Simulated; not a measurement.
# Co3In, PBE with spin-orbit coupling: a self-consistent calculation at fixed positions

Program: an electronic-structure code (development build), plane waves with its own PAW datasets. The cell is a known structure type with other elements put in, then strained and with its atoms displaced. It was generated, and needn't be a real material.

## Input

Lengths are in Å, energies in eV and positions fractional. Keys for the starting density, mixing and convergence are left out.

```yaml
crystal:
  lattice:
    - [0.073035, 2.813574, 2.763312]
    - [2.868374, 0.063571, 2.772776]
    - [2.924232, 2.878896, 0.007713]
  atoms:
    - { symbol: Co, position: [0.037329, 0.0078, 0.974636], spin: 3, spin_axis: [0.89756, -0.00886, -0.44079] }
    - { symbol: In, position: [0.481014, 0.525742, 0.522749] }
    - { symbol: Co, position: [0.275406, 0.25863, 0.217897], spin: 3, spin_axis: [0.89756, -0.00886, -0.44079] }
    - { symbol: Co, position: [0.773861, 0.734555, 0.708008], spin: 3, spin_axis: [0.89756, -0.00886, -0.44079] }
kpoints:
  mp_grid: { grid: [6, 6, 6], shift: [0.5, 0.0, 0.0] }
magnetization:
  noncollinear: true
  spin_orbit: true
scf:
  occupations: { method: cold, width: 0.0338 }
hamiltonian:
  pseudopotentials: { kind: paw_fr }
  xc: pbe
basis:
  ecutwfc: 420
```

## Result

- Free energy: -20976.3610 eV per cell, -5244.0903 eV per atom (its zero depends on the PAW datasets)
- Energy extrapolated to zero smearing: -20976.3609 eV per cell
- Valence electrons: 64
- k-points at the start of the run: 216
- Spin: spinor wavefunctions
- Total spin moment of the cell: about (-0.7, -2.1, -3.0) μB

Electrons near each atom are the smooth valence density's integral over a sphere (radii in Å: Co 1.39, In 1.40). The spheres may overlap, only waves up to 11 Å⁻¹ are summed, and the values aren't ionic charges. The spin moments are the program's own, under a smooth weight round each atom that overlaps its neighbours', so an atom can show some of a neighbour's spin and they needn't add up to the total.

| Atom | Electrons | Spin moment (x, y, z), μB |
|---|---|---|
| Co 1 | 17.10 | -0.27, -0.86, -1.24 |
| In 2 | 12.41 | 0.00, 0.00, -0.01 |
| Co 3 | 17.25 | -0.20, -0.64, -0.92 |
| Co 4 | 17.32 | -0.20, -0.63, -0.91 |

Long-wave Fourier components of the smooth valence density, as its integral over the cell times exp(-iG·r), in electrons:

| h k l | d, Å | Re | Im |
|---|---|---|---|
| 1 1 1 | 3.301 | 7.98 | 0.17 |
| 0 0 1 | 3.289 | 4.10 | 3.07 |
| 0 1 0 | 3.205 | 3.11 | 0.62 |
| 1 0 0 | 3.191 | 4.59 | -3.96 |
| 0 1 1 | 2.857 | -4.59 | -7.03 |
| 1 0 1 | 2.812 | -5.06 | -3.00 |
| 1 1 0 | 2.764 | -5.31 | -0.47 |
| 1 1 2 | 2.051 | 32.6 | 5.09 |
| 1 2 1 | 1.993 | 32.3 | -0.96 |
| 1 0 -1 | 1.981 | 30.7 | -9.59 |
| 0 1 -1 | 1.972 | 32.2 | -5.99 |
| 2 1 1 | 1.970 | 32.1 | -4.65 |
| 1 -1 0 | 1.960 | 32.0 | -3.75 |
| 1 2 2 | 1.740 | 1.62 | 0.39 |

This state isn't known to be the ground state.
